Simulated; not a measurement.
# Sb2Te2I2, PBE: a self-consistent calculation at fixed positions

Program: an electronic-structure code (development build), plane waves with its own PAW datasets. The cell is strained, with displaced atoms. It was generated, and needn't be a real material.

## Input

Lengths are in Å, energies in eV and positions fractional. Keys for the starting density, mixing and convergence are left out.

```yaml
crystal:
  lattice:
    - [7.420653, 0.091681, -0.17932]
    - [0.380163, 5.705016, 3.860383]
    - [-1.260346, -1.062071, 4.015135]
  atoms:
    - { symbol: Sb, position: [0.75022, 0.501033, 0.607742] }
    - { symbol: Sb, position: [0.260703, 0.508096, 0.404974] }
    - { symbol: Te, position: [0.088696, 0.266611, 0.924763] }
    - { symbol: Te, position: [0.885003, 0.754562, 0.072753] }
    - { symbol: I, position: [0.645045, 0.196001, 0.221642] }
    - { symbol: I, position: [0.355776, 0.753226, 0.794656] }
kpoints:
  mp_grid: { grid: [3, 3, 5], shift: [0.5, 0.5, 0.5] }
magnetization:
  spin_polarized: false
scf:
  occupations: { method: gaussian, width: 0.0134 }
  lower_state_search: "off"
hamiltonian:
  pseudopotentials: { kind: paw }
  xc: pbe
basis:
  ecutwfc: 420
```

## Result

- Free energy: -41955.0440 eV per cell, -6992.5073 eV per atom (its zero depends on the PAW datasets)
- Energy extrapolated to zero smearing: -41955.0440 eV per cell
- Valence electrons: 96
- k-points at the start of the run: 23
- Spin: not polarised

Electrons near each atom are the smooth valence density's integral over a sphere (radii in Å: Sb 1.40, Te 1.40, I 1.40). The spheres may overlap, only waves up to 11 Å⁻¹ are summed, and the values aren't ionic charges.

| Atom | Electrons |
|---|---|
| Sb 1 | 13.03 |
| Sb 2 | 13.00 |
| Te 3 | 14.15 |
| Te 4 | 14.07 |
| I 5 | 15.08 |
| I 6 | 15.16 |

Long-wave Fourier components of the smooth valence density, as its integral over the cell times exp(-iG·r), in electrons:

| h k l | d, Å | Re | Im |
|---|---|---|---|
| 1 0 0 | 6.951 | 3.21 | 1.99 |
| 0 1 0 | 6.496 | -21.8 | 1.58 |
| 1 1 0 | 5.182 | 3.38 | 2.58 |
| 1 -1 0 | 4.405 | -8.87 | 5.75 |
| 1 0 -1 | 4.040 | 1.13 | -0.27 |
| 0 1 1 | 3.965 | 4.30 | -4.21 |
| 1 -1 -1 | 3.901 | 13.0 | 1.68 |
| 0 0 1 | 3.883 | 8.84 | 0.55 |
| 2 0 0 | 3.476 | -19.1 | 2.29 |
| 2 1 0 | 3.294 | -22.3 | -7.12 |
| 0 2 0 | 3.248 | -20.2 | -4.81 |
| 2 0 -1 | 3.201 | 29.7 | -0.07 |
| 1 2 0 | 3.144 | 1.04 | 6.46 |
| 1 1 1 | 3.118 | 24.1 | 0.83 |

This state isn't known to be the ground state.
